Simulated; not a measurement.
# SnTiPt, a composed functional: a self-consistent calculation at fixed positions

Program: an electronic-structure code (development build), plane waves with its own PAW datasets. The cell matches entry 1522660 of the Crystallography Open Database, at 1.048 times its volume per atom.

## Input

Lengths are in Å, energies in eV and positions fractional. Keys for the starting density, mixing and convergence are left out.

```yaml
crystal:
  lattice:
    - [0.0, 3.128583, 3.128583]
    - [3.128583, 0.0, 3.128583]
    - [3.128583, 3.128583, 0.0]
  atoms:
    - { symbol: Sn, position: [0.5, 0.5, 0.5] }
    - { symbol: Ti, position: [0.0, 0.0, 0.0], spin: 1.0 }
    - { symbol: Pt, position: [0.25, 0.25, 0.25] }
kpoints:
  mp_grid: { grid: [3, 3, 3], shift: [0, 0, 0] }
magnetization:
  spin_polarized: true
scf:
  occupations: { method: fermi_dirac }
hamiltonian:
  pseudopotentials: { kind: paw }
  xc: { preset: r2scan0, exx: 0.153 }
basis:
  ecutwfc: 500
```

## Result

The hybrid ran on the mesh above. Its free energy and density were then corrected to a 5×5×5 mesh, by adding the change that an r2SCAN run showed between the two meshes.

- Free energy: -21079.5800 eV per cell, -7026.5267 eV per atom (its zero depends on the PAW datasets)
- Valence electrons: 44
- k-points at the start of the run: 4
- Spin: collinear, with every site's spin moment under 0.01 μB

Electrons near each atom are the smooth valence density's integral over a sphere (radii in Å: Sn 1.40, Ti 1.40, Pt 1.40). The spheres may overlap, only waves up to 11 Å⁻¹ are summed, and the values aren't ionic charges.

| Atom | Electrons |
|---|---|
| Sn 1 | 12.41 |
| Ti 2 | 10.68 |
| Pt 3 | 17.26 |

Long-wave Fourier components of the smooth valence density, as the integral over the cell of the density times exp(-iG·r), in electrons:

| h k l | d, Å | Re | Im |
|---|---|---|---|
| 0 0 1 | 3.613 | -1.21 | -12.6 |
| 0 1 0 | 3.613 | -1.21 | -12.6 |
| 1 0 0 | 3.613 | -1.21 | -12.6 |
| 1 1 1 | 3.613 | -1.21 | 12.6 |
| 0 1 1 | 3.129 | 4.55 | 0.00 |
| 1 0 1 | 3.129 | 4.55 | 0.00 |
| 1 1 0 | 3.129 | 4.55 | 0.00 |
| 0 1 -1 | 2.212 | 18.7 | 0.00 |
| 1 0 -1 | 2.212 | 18.7 | 0.00 |
| 1 1 2 | 2.212 | 18.7 | 0.00 |
| 1 2 1 | 2.212 | 18.7 | 0.00 |
| 1 -1 0 | 2.212 | 18.7 | 0.00 |
| 2 1 1 | 2.212 | 18.7 | 0.00 |
| 0 1 2 | 1.887 | -0.39 | 5.55 |

This state isn't known to be the ground state.
